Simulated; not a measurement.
# FeAl15As16, r2SCAN: a self-consistent calculation at fixed positions

Program: an electronic-structure code (development build), plane waves with its own PAW datasets. The cell is a crystal's, with a point defect. It was generated, and needn't be a real material.

## Input

Lengths are in Å, energies in eV and positions fractional. Keys for the starting density, mixing and convergence are left out.

```yaml
crystal:
  lattice:
    - [-5.673931, 5.673931, 5.673931]
    - [5.673931, -5.673931, 5.673931]
    - [5.673931, 5.673931, -5.673931]
  atoms:
    - { symbol: Fe, position: [0.0, 0.0, 0.0], spin: 4.0 }
    - { symbol: Al, position: [0.0, 0.25, 0.75] }
    - { symbol: Al, position: [0.0, 0.5, 0.5] }
    - { symbol: Al, position: [0.0, 0.75, 0.25] }
    - { symbol: Al, position: [0.25, 0.0, 0.75] }
    - { symbol: Al, position: [0.25, 0.25, 0.5] }
    - { symbol: Al, position: [0.25, 0.5, 0.25] }
    - { symbol: Al, position: [0.25, 0.75, 0.0] }
    - { symbol: Al, position: [0.5, 0.0, 0.5] }
    - { symbol: Al, position: [0.5, 0.25, 0.25] }
    - { symbol: Al, position: [0.5, 0.5, 0.0] }
    - { symbol: Al, position: [0.5, 0.75, 0.75] }
    - { symbol: Al, position: [0.75, 0.0, 0.25] }
    - { symbol: Al, position: [0.75, 0.25, 0.0] }
    - { symbol: Al, position: [0.75, 0.5, 0.75] }
    - { symbol: Al, position: [0.75, 0.75, 0.5] }
    - { symbol: As, position: [0.247878676, 0.247878676, 0.247878676] }
    - { symbol: As, position: [0.25, 0.5, 0.0] }
    - { symbol: As, position: [0.25, 0.75, 0.75] }
    - { symbol: As, position: [0.25, 0.0, 0.5] }
    - { symbol: As, position: [0.5, 0.25, 0.0] }
    - { symbol: As, position: [0.5, 0.5, 0.75] }
    - { symbol: As, position: [0.5, 0.75, 0.5] }
    - { symbol: As, position: [0.5, 0.0, 0.25] }
    - { symbol: As, position: [0.75, 0.25, 0.75] }
    - { symbol: As, position: [0.75, 0.5, 0.5] }
    - { symbol: As, position: [0.75, 0.75, 0.25] }
    - { symbol: As, position: [0.752121324, 0.0, 0.0] }
    - { symbol: As, position: [0.0, 0.25, 0.5] }
    - { symbol: As, position: [0.0, 0.5, 0.25] }
    - { symbol: As, position: [0.0, 0.752121324, 0.0] }
    - { symbol: As, position: [0.0, 0.0, 0.752121324] }
kpoints:
  mp_grid: { grid: [3, 3, 3], shift: [0.0, 0.0, 0.0] }
magnetization:
  spin_polarized: true
scf:
  occupations: { method: fermi_dirac }
hamiltonian:
  pseudopotentials: { kind: paw }
  xc: r2scan
basis:
  ecutwfc: 500
total_charge: 1
```

## Result

- Free energy: -90449.6607 eV per cell, -2826.5519 eV per atom (its zero depends on the PAW datasets)
- Energy extrapolated to zero smearing: -90449.5860 eV per cell
- Valence electrons: 300
- k-points at the start of the run: 4
- Spin: collinear

Electrons near each atom are the smooth valence density's integral over a sphere (radii in Å: Fe 1.40, Al 1.40, As 1.40). The spheres may overlap, only waves up to 11 Å⁻¹ are summed, and the values aren't ionic charges. The spin moments are the program's own, from other spheres that don't overlap.

| Atom | Electrons | Spin moment, μB |
|---|---|---|
| Fe 1 | 15.29 | 3.47 |
| Al 2 | 2.15 | 0.01 |
| Al 3 | 2.16 | 0.00 |
| Al 4 | 2.15 | 0.01 |
| Al 5 | 2.15 | 0.01 |
| Al 6 | 2.15 | 0.01 |
| Al 7 | 2.15 | 0.01 |
| Al 8 | 2.15 | 0.01 |
| Al 9 | 2.16 | 0.00 |
| Al 10 | 2.15 | 0.01 |
| Al 11 | 2.16 | 0.00 |
| Al 12 | 2.15 | 0.01 |
| Al 13 | 2.15 | 0.01 |
| Al 14 | 2.15 | 0.01 |
| Al 15 | 2.15 | 0.01 |
| Al 16 | 2.15 | 0.01 |
| As 17 | 14.27 | 0.03 |
| As 18 | 14.31 | 0.00 |
| As 19 | 14.31 | 0.00 |
| As 20 | 14.31 | 0.00 |
| As 21 | 14.31 | 0.00 |
| As 22 | 14.31 | 0.00 |
| As 23 | 14.31 | 0.00 |
| As 24 | 14.31 | 0.00 |
| As 25 | 14.31 | 0.00 |
| As 26 | 14.31 | 0.00 |
| As 27 | 14.31 | 0.00 |
| As 28 | 14.27 | 0.03 |
| As 29 | 14.31 | 0.00 |
| As 30 | 14.31 | 0.00 |
| As 31 | 14.27 | 0.03 |
| As 32 | 14.27 | 0.03 |

Long-wave Fourier components of the smooth valence density, as its integral over the cell times exp(-iG·r), in electrons:

| h k l | d, Å | Re | Im |
|---|---|---|---|
| 1 0 -1 | 8.024 | 13.1 | 0.00 |
| 1 -1 0 | 8.024 | 13.1 | 0.00 |
| 0 0 1 | 8.024 | 13.1 | 0.00 |
| 0 1 0 | 8.024 | 13.1 | 0.00 |
| 0 1 -1 | 8.024 | 13.1 | 0.00 |
| 1 0 0 | 8.024 | 13.1 | 0.00 |
| 1 -1 -1 | 5.674 | 13.1 | 0.00 |
| 1 1 -1 | 5.674 | 13.1 | 0.00 |
| 1 -1 1 | 5.674 | 13.1 | 0.00 |
| 0 1 1 | 4.633 | 12.4 | -0.39 |
| 0 1 -2 | 4.633 | 12.4 | -0.39 |
| 1 0 -2 | 4.633 | 12.4 | -0.39 |
| 1 1 -2 | 4.633 | 12.4 | -0.39 |
| 1 -2 0 | 4.633 | 12.4 | -0.39 |

This state isn't known to be the ground state.
